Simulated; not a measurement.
# LaO6N3, r2SCAN: a self-consistent calculation at fixed positions

Program: an electronic-structure code (development build), plane waves with its own PAW datasets. The cell matches entry 2203238 of the Crystallography Open Database, at 0.996 times its volume per atom.

## Input

Lengths are in Å, energies in eV and positions fractional. Keys for the starting density, mixing and convergence are left out.

```yaml
crystal:
  lattice:
    - [5.303452, 3.061949, 1.363113]
    - [-5.303452, 3.061949, 1.363113]
    - [0.0, -6.123898, 1.363113]
  atoms:
    - { symbol: La, position: [0.2723, 0.2723, 0.2723] }
    - { symbol: O, position: [0.5591, 0.15312, 0.15308] }
    - { symbol: O, position: [0.15308, 0.5591, 0.15312] }
    - { symbol: O, position: [0.15312, 0.15308, 0.5591] }
    - { symbol: O, position: [0.6049, 0.86067, 0.86063] }
    - { symbol: O, position: [0.86063, 0.6049, 0.86067] }
    - { symbol: O, position: [0.86067, 0.86063, 0.6049] }
    - { symbol: "N", position: [0.4255, 0.88584, 0.88586] }
    - { symbol: "N", position: [0.88586, 0.4255, 0.88584] }
    - { symbol: "N", position: [0.88584, 0.88586, 0.4255] }
kpoints:
  mp_grid: { grid: [5, 5, 5], shift: [0.0, 0.0, 0.0] }
magnetization:
  spin_polarized: false
scf:
  occupations: { method: tetrahedron }
  lower_state_search: "off"
hamiltonian:
  pseudopotentials: { kind: paw }
  xc: r2scan
basis:
  ecutwfc: 500
```

## Result

- Free energy: -10824.5611 eV per cell, -1082.4561 eV per atom (its zero depends on the PAW datasets)
- Valence electrons: 62
- k-points at the start of the run: 23
- Spin: not polarised

Electrons near each atom are the smooth valence density's integral over a sphere (radii in Å: La 1.40, O 0.95, N 1.02). The spheres may overlap, only waves up to 11 Å⁻¹ are summed, and the values aren't ionic charges.

| Atom | Electrons |
|---|---|
| La 1 | 8.09 |
| O 2 | 6.04 |
| O 3 | 6.04 |
| O 4 | 6.04 |
| O 5 | 6.00 |
| O 6 | 6.00 |
| O 7 | 6.00 |
| N 8 | 6.04 |
| N 9 | 6.04 |
| N 10 | 6.04 |

Long-wave Fourier components of the smooth valence density, as its integral over the cell times exp(-iG·r), in electrons:

| h k l | d, Å | Re | Im |
|---|---|---|---|
| 1 -1 0 | 5.303 | 4.91 | 0.00 |
| 0 1 -1 | 5.303 | 4.91 | 0.00 |
| 1 0 -1 | 5.303 | 4.91 | 0.00 |
| 1 0 0 | 3.736 | 4.78 | 2.13 |
| 0 0 1 | 3.736 | 4.78 | 2.13 |
| 0 1 0 | 3.736 | 4.78 | 2.13 |
| 1 1 -2 | 3.062 | -9.74 | 2.94 |
| 1 -2 1 | 3.062 | -9.74 | 2.94 |
| 2 -1 -1 | 3.062 | -9.74 | -2.94 |
| 1 1 -1 | 3.054 | -19.5 | 0.29 |
| 1 -1 1 | 3.054 | -19.5 | 0.29 |
| 1 -1 -1 | 3.054 | -19.5 | -0.29 |
| 2 -2 0 | 2.652 | 14.1 | -0.01 |
| 0 2 -2 | 2.652 | 14.1 | -0.01 |

This state isn't known to be the ground state.
